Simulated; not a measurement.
# Cu2C2O6, PBEsol +U: a self-consistent calculation at fixed positions

Program: an electronic-structure code (development build), plane waves with its own PAW datasets. The cell is a known structure type with other elements put in, at an estimated volume. It was generated, and needn't be a real material.

## Input

Lengths are in Å, energies in eV and positions fractional. Keys for the starting density, mixing and convergence are left out.

```yaml
crystal:
  lattice:
    - [4.702874, 0.0, 0.0]
    - [-2.351437, 4.072815, 0.0]
    - [-2.351437, 1.357605, 5.136826]
  atoms:
    - { symbol: Cu, position: [0.0, 0.0, 0.0], spin: 1.0 }
    - { symbol: Cu, position: [0.5, 0.5, 0.5], spin: -1.0 }
    - { symbol: C, position: [0.25, 0.75, 0.75], spin: 0.0 }
    - { symbol: C, position: [0.75, 0.25, 0.25], spin: 0.0 }
    - { symbol: O, position: [0.51975, 0.75, 0.75], spin: 0.0 }
    - { symbol: O, position: [0.25, 0.01975, 0.75], spin: 0.0 }
    - { symbol: O, position: [0.98025, 0.48025, 0.75], spin: 0.0 }
    - { symbol: O, position: [0.48025, 0.25, 0.25], spin: 0.0 }
    - { symbol: O, position: [0.75, 0.98025, 0.25], spin: 0.0 }
    - { symbol: O, position: [0.01975, 0.51975, 0.25], spin: 0.0 }
kpoints:
  mp_grid: { grid: [5, 5, 4], shift: [0.5, 0.5, 0.0] }
magnetization:
  spin_polarized: true
  magnetic_field: 30.93
scf:
  occupations: { method: fermi_dirac }
hamiltonian:
  pseudopotentials: { kind: paw }
  xc: pbesol
  hubbard:
    projectors: all-electron-ortho-atomic
    sites: [{ species: Cu, l: d, u_eff: 1.72 }]
basis:
  ecutwfc: 420
```

## Result

- Free energy: -17030.0702 eV per cell, -1703.0070 eV per atom (its zero depends on the PAW datasets)
- Energy extrapolated to zero smearing: -17030.0042 eV per cell
- Valence electrons: 82
- k-points at the start of the run: 51
- Spin: collinear
- Total spin moment of the cell: about 1.9 μB

Electrons near each atom are the smooth valence density's integral over a sphere (radii in Å: Cu 1.40, C 1.06, O 0.95). The spheres may overlap, only waves up to 11 Å⁻¹ are summed, and the values aren't ionic charges. The spin moments are the program's own, from other spheres that don't overlap.

| Atom | Electrons | Spin moment, μB |
|---|---|---|
| Cu 1 | 18.40 | 0.56 |
| Cu 2 | 18.40 | 0.56 |
| C 3 | 6.17 | 0.00 |
| C 4 | 6.17 | 0.00 |
| O 5 | 5.93 | 0.09 |
| O 6 | 5.93 | 0.09 |
| O 7 | 5.93 | 0.09 |
| O 8 | 5.93 | 0.09 |
| O 9 | 5.93 | 0.09 |
| O 10 | 5.93 | 0.09 |

Long-wave Fourier components of the smooth valence density, as the integral over the cell of the density times exp(-iG·r), in electrons:

| h k l | d, Å | Re | Im |
|---|---|---|---|
| 0 1 1 | 3.601 | 18.9 | 0.00 |
| 1 0 -1 | 3.601 | 18.9 | 0.00 |
| 1 -1 0 | 3.601 | 18.9 | 0.00 |
| 0 1 -1 | 2.799 | 38.0 | 0.00 |
| 1 0 1 | 2.799 | 38.0 | 0.00 |
| 1 -1 -2 | 2.799 | 38.0 | 0.00 |
| 0 0 2 | 2.568 | -0.27 | 0.00 |
| 1 1 0 | 2.351 | 19.5 | 0.00 |
| 1 -2 -1 | 2.351 | 19.5 | 0.00 |
| 2 -1 -1 | 2.351 | 19.5 | 0.00 |
| 1 1 -1 | 2.138 | -14.6 | 0.00 |
| 1 -2 0 | 2.138 | 14.6 | 0.00 |
| 1 -2 -2 | 2.138 | -14.6 | 0.00 |
| 1 1 1 | 2.138 | 14.6 | 0.00 |

This state isn't known to be the ground state.
